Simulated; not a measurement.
# Au5Li, PBEsol: a self-consistent calculation at fixed positions

Program: an electronic-structure code (development build), plane waves with its own PAW datasets. The cell is a known structure type with other elements put in, at an estimated volume. It was generated, and needn't be a real material.

## Input

Lengths are in Å, energies in eV and positions fractional. Keys for the starting density, mixing and convergence are left out.

```yaml
crystal:
  lattice:
    - [5.226248, 0.0, 0.0]
    - [-2.613124, 4.526067, 0.0]
    - [0.0, 0.0, 4.035825]
  atoms:
    - { symbol: Au, position: [0.3333, 0.6667, 0.0] }
    - { symbol: Au, position: [0.6666, 0.3333, 0.0] }
    - { symbol: Au, position: [0.5, 0.0, 0.5] }
    - { symbol: Au, position: [0.5, 0.5, 0.5] }
    - { symbol: Au, position: [0.0, 0.5, 0.5] }
    - { symbol: Li, position: [0.0, 0.0, 0.0] }
kpoints:
  mp_grid: { grid: [4, 4, 5], shift: [0.0, 0.0, 0.5] }
magnetization:
  spin_polarized: false
scf:
  occupations: { method: fermi_dirac }
  lower_state_search: "off"
hamiltonian:
  pseudopotentials: { kind: paw }
  xc: pbesol
basis:
  ecutwfc: 420
```

## Result

- Free energy: -65236.0258 eV per cell, -10872.6710 eV per atom (its zero depends on the PAW datasets)
- Energy extrapolated to zero smearing: -65235.9862 eV per cell
- Valence electrons: 98
- k-points at the start of the run: 21
- Spin: not polarised

Electrons near each atom are the smooth valence density's integral over a sphere (radii in Å: Au 1.40, Li 1.40). The spheres may overlap, only waves up to 11 Å⁻¹ are summed, and the values aren't ionic charges.

| Atom | Electrons |
|---|---|
| Au 1 | 18.45 |
| Au 2 | 18.45 |
| Au 3 | 18.48 |
| Au 4 | 18.48 |
| Au 5 | 18.48 |
| Li 6 | 2.47 |

Long-wave Fourier components of the smooth valence density, as its integral over the cell times exp(-iG·r), in electrons:

| h k l | d, Å | Re | Im |
|---|---|---|---|
| 0 1 0 | 4.526 | -28.1 | 0.00 |
| 1 0 0 | 4.526 | -28.1 | 0.00 |
| 1 -1 0 | 4.526 | -28.1 | 0.00 |
| 0 0 1 | 4.036 | -12.2 | 0.00 |
| 0 1 1 | 3.012 | 1.79 | 0.00 |
| 0 1 -1 | 3.012 | 1.79 | 0.00 |
| 1 0 1 | 3.012 | 1.79 | 0.00 |
| 1 0 -1 | 3.012 | 1.79 | 0.00 |
| 1 -1 1 | 3.012 | 1.79 | 0.00 |
| 1 -1 -1 | 3.012 | 1.79 | 0.00 |
| 1 1 0 | 2.613 | 11.8 | 0.01 |
| 1 -2 0 | 2.613 | 11.8 | 0.01 |
| 2 -1 0 | 2.613 | 11.8 | 0.01 |
| 0 2 0 | 2.263 | 18.5 | 0.00 |

This state isn't known to be the ground state.
